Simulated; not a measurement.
# S4Rb4Mn2, a composed functional: a self-consistent calculation at fixed positions

Program: an electronic-structure code (development build), plane waves with its own PAW datasets. The cell is strained, with displaced atoms. It was generated, and needn't be a real material.

## Input

Lengths are in Å, energies in eV and positions fractional. Keys for the starting density, mixing and convergence are left out.

```yaml
crystal:
  lattice:
    - [0.01683, -0.040574, 6.126053]
    - [6.950413, 0.027496, 0.019033]
    - [3.492167, 6.543852, -3.095856]
  atoms:
    - { symbol: S, position: [0.896872, 0.291159, 0.795891] }
    - { symbol: S, position: [0.074391, 0.712013, 0.176204] }
    - { symbol: S, position: [0.613493, 0.080735, 0.206085] }
    - { symbol: S, position: [0.408184, 0.911962, 0.813975] }
    - { symbol: Rb, position: [0.122674, 0.192527, 0.307687] }
    - { symbol: Rb, position: [0.851357, 0.81359, 0.697726] }
    - { symbol: Rb, position: [0.367251, 0.517308, 0.706367] }
    - { symbol: Rb, position: [0.633278, 0.517163, 0.282681] }
    - { symbol: Mn, position: [0.246085, 0.984071, 0.998249] }
    - { symbol: Mn, position: [0.736758, 0.011391, 0.97218] }
kpoints:
  mp_grid: { grid: [3, 3, 3], shift: [0.0, 0.0, 0.5] }
magnetization:
  spin_polarized: false
scf:
  occupations: { method: cold, width: 0.0191 }
  lower_state_search: "off"
hamiltonian:
  pseudopotentials: { kind: paw }
  xc: { exchange: { pbe: 0.37, rpbe: 0.63 }, correlation: lda }
basis:
  ecutwfc: 420
```

## Result

- Free energy: -24802.6329 eV per cell, -2480.2633 eV per atom (its zero depends on the PAW datasets)
- Energy extrapolated to zero smearing: -24802.6329 eV per cell
- Valence electrons: 90
- k-points at the start of the run: 14
- Spin: not polarised

Electrons near each atom are the smooth valence density's integral over a sphere (radii in Å: S 1.32, Rb 1.40, Mn 1.40). The spheres may overlap, only waves up to 11 Å⁻¹ are summed, and the values aren't ionic charges.

| Atom | Electrons |
|---|---|
| S 1 | 5.39 |
| S 2 | 5.42 |
| S 3 | 5.36 |
| S 4 | 5.52 |
| Rb 5 | 7.50 |
| Rb 6 | 7.51 |
| Rb 7 | 7.49 |
| Rb 8 | 7.51 |
| Mn 9 | 14.44 |
| Mn 10 | 14.57 |

Long-wave Fourier components of the smooth valence density, as its integral over the cell times exp(-iG·r), in electrons:

| h k l | d, Å | Re | Im |
|---|---|---|---|
| 0 0 1 | 6.509 | 26.1 | 2.55 |
| 0 1 1 | 6.151 | 22.4 | 3.86 |
| 0 1 0 | 6.111 | 24.4 | 2.02 |
| 1 0 -1 | 5.571 | 0.06 | 0.85 |
| 1 0 0 | 5.515 | -0.50 | 2.06 |
| 1 1 0 | 4.608 | 3.33 | -0.73 |
| 1 -1 -1 | 4.583 | -2.22 | -0.26 |
| 1 -1 -2 | 3.774 | -1.61 | -1.69 |
| 1 1 -1 | 3.769 | 6.45 | -0.18 |
| 1 1 1 | 3.753 | -4.34 | 0.94 |
| 1 -1 0 | 3.721 | 1.65 | 1.75 |
| 0 1 2 | 3.694 | 33.8 | 5.88 |
| 0 1 -1 | 3.668 | 31.2 | -1.01 |
| 1 0 -2 | 3.563 | 2.52 | -2.02 |

This state isn't known to be the ground state.
